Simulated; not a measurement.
# Ge4N4O2, a composed functional: a self-consistent calculation at fixed positions

Program: an electronic-structure code (development build), plane waves with its own PAW datasets. The cell is a slab in vacuum. It was generated, and needn't be a real material.

## Input

Lengths are in Å, energies in eV and positions fractional. Keys for the starting density, mixing and convergence are left out.

```yaml
crystal:
  lattice:
    - [5.641808, 0.0, 0.0]
    - [2.478746, -4.928658, 0.0]
    - [0.0, 0.0, 20.62754287]
  atoms:
    - { symbol: Ge, position: [0.019837, 0.308898, 0.54391328] }
    - { symbol: Ge, position: [0.970449, 0.665481, 0.41207041] }
    - { symbol: Ge, position: [0.643439, 0.944535, 0.53976516] }
    - { symbol: Ge, position: [0.345571, 0.020474, 0.41484348] }
    - { symbol: "N", position: [0.051491, 0.307215, 0.46252387] }
    - { symbol: "N", position: [0.947643, 0.628623, 0.58792959] }
    - { symbol: "N", position: [0.651801, 0.916014, 0.45659004] }
    - { symbol: "N", position: [0.366395, 0.026236, 0.58601935] }
    - { symbol: O, position: [0.766654, 0.224195, 0.56880866] }
    - { symbol: O, position: [0.247156, 0.755455, 0.45185781] }
kpoints:
  mp_grid: { grid: [4, 4, 1], shift: [0.5, 0.5, 0.0] }
magnetization:
  spin_polarized: false
scf:
  occupations: { method: fermi_dirac }
  lower_state_search: "off"
hamiltonian:
  pseudopotentials: { kind: paw }
  xc: { exchange: { rpbe: 0.43, rpw86: 0.57 }, correlation: lda }
efield:
  axis: 3
  dipole_correction: true
  amplitude: -0.153
basis:
  ecutwfc: 420
```

## Result

- Free energy: -20128.9922 eV per cell, -2012.8992 eV per atom (its zero depends on the PAW datasets)
- Energy extrapolated to zero smearing: -20128.8183 eV per cell
- Valence electrons: 88
- k-points at the start of the run: 8
- Spin: not polarised

Electrons near each atom are the smooth valence density's integral over a sphere (radii in Å: Ge 1.40, N 1.02, O 0.95). The spheres may overlap, only waves up to 11 Å⁻¹ are summed, and the values aren't ionic charges.

| Atom | Electrons |
|---|---|
| Ge 1 | 14.42 |
| Ge 2 | 13.03 |
| Ge 3 | 14.19 |
| Ge 4 | 13.55 |
| N 5 | 5.06 |
| N 6 | 4.58 |
| N 7 | 5.23 |
| N 8 | 4.76 |
| O 9 | 5.66 |
| O 10 | 5.58 |

Long-wave Fourier components of the smooth valence density, as the integral over the cell of the density times exp(-iG·r), in electrons:

| h k l | d, Å | Re | Im |
|---|---|---|---|
| 0 0 1 | 20.628 | -79.6 | -3.60 |
| 0 0 2 | 10.314 | 57.0 | 5.16 |
| 0 0 3 | 6.876 | -27.4 | -3.62 |
| 0 0 4 | 5.157 | -1.22 | -0.69 |
| 1 0 0 | 5.040 | 12.8 | 0.49 |
| 0 1 0 | 4.929 | 17.0 | 2.28 |
| 1 0 1 | 4.896 | -19.3 | -2.00 |
| 1 0 -1 | 4.896 | -3.45 | -0.43 |
| 0 1 1 | 4.794 | -6.94 | -2.07 |
| 0 1 -1 | 4.794 | -24.2 | -0.24 |
| 1 1 0 | 4.748 | -33.6 | -6.06 |
| 1 1 1 | 4.627 | 31.4 | 8.56 |
| 1 1 -1 | 4.627 | 28.7 | 3.10 |
| 1 0 2 | 4.529 | 21.9 | 4.08 |

This state isn't known to be the ground state.
